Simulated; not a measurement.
# Ir3NbS4, PBE: a self-consistent calculation at fixed positions

Program: an electronic-structure code (development build), plane waves with its own PAW datasets. The cell is disordered. It was generated, and needn't be a real material.

## Input

Lengths are in Å, energies in eV and positions fractional. Keys for the starting density, mixing and convergence are left out.

```yaml
crystal:
  lattice:
    - [5.770856, -1.404718, 0.970651]
    - [-0.024741, 6.086677, -0.060751]
    - [-0.941081, -0.062112, 5.095999]
  atoms:
    - { symbol: Ir, position: [0.66501, 0.103544, 0.693122] }
    - { symbol: Ir, position: [0.880209, 0.310104, 0.204393] }
    - { symbol: Ir, position: [0.347731, 0.220478, 0.29524] }
    - { symbol: Nb, position: [0.811004, 0.78827, 0.10378] }
    - { symbol: S, position: [0.195533, 0.093284, 0.791921] }
    - { symbol: S, position: [0.511697, 0.642818, 0.54792] }
    - { symbol: S, position: [0.272265, 0.546424, 0.951737] }
    - { symbol: S, position: [0.062024, 0.696526, 0.585092] }
kpoints:
  mp_grid: { grid: [3, 3, 4], shift: [0.5, 0.5, 0.0] }
magnetization:
  spin_polarized: false
scf:
  occupations: { method: fermi_dirac }
  lower_state_search: "off"
hamiltonian:
  pseudopotentials: { kind: paw }
  xc: pbe
basis:
  ecutwfc: 420
```

## Result

- Free energy: -43955.9854 eV per cell, -5494.4982 eV per atom (its zero depends on the PAW datasets)
- Energy extrapolated to zero smearing: -43955.8060 eV per cell
- Valence electrons: 88
- k-points at the start of the run: 19
- Spin: not polarised

Electrons near each atom are the smooth valence density's integral over a sphere (radii in Å: Ir 1.40, Nb 1.40, S 1.32). The spheres may overlap, only waves up to 11 Å⁻¹ are summed, and the values aren't ionic charges.

| Atom | Electrons |
|---|---|
| Ir 1 | 15.38 |
| Ir 2 | 15.43 |
| Ir 3 | 15.40 |
| Nb 4 | 10.70 |
| S 5 | 4.96 |
| S 6 | 4.98 |
| S 7 | 5.01 |
| S 8 | 4.98 |

Long-wave Fourier components of the smooth valence density, as its integral over the cell times exp(-iG·r), in electrons:

| h k l | d, Å | Re | Im |
|---|---|---|---|
| 0 1 0 | 5.909 | 6.26 | -19.6 |
| 1 0 0 | 5.843 | -0.66 | 9.75 |
| 0 0 1 | 5.181 | 0.33 | -10.6 |
| 1 -1 0 | 4.763 | -3.11 | 1.46 |
| 0 1 -1 | 3.944 | 8.47 | -6.62 |
| 1 0 -1 | 3.912 | 11.3 | 12.2 |
| 0 1 1 | 3.848 | -14.3 | 14.5 |
| 1 0 1 | 3.842 | 7.63 | -3.44 |
| 1 1 0 | 3.732 | -8.86 | 10.8 |
| 1 -1 1 | 3.515 | -1.92 | -6.69 |
| 1 -1 -1 | 3.498 | 10.9 | 13.9 |
| 1 1 -1 | 3.068 | 9.19 | -12.6 |
| 1 1 1 | 2.990 | -12.4 | 6.83 |
| 0 2 0 | 2.954 | -18.7 | -10.7 |

This state isn't known to be the ground state.
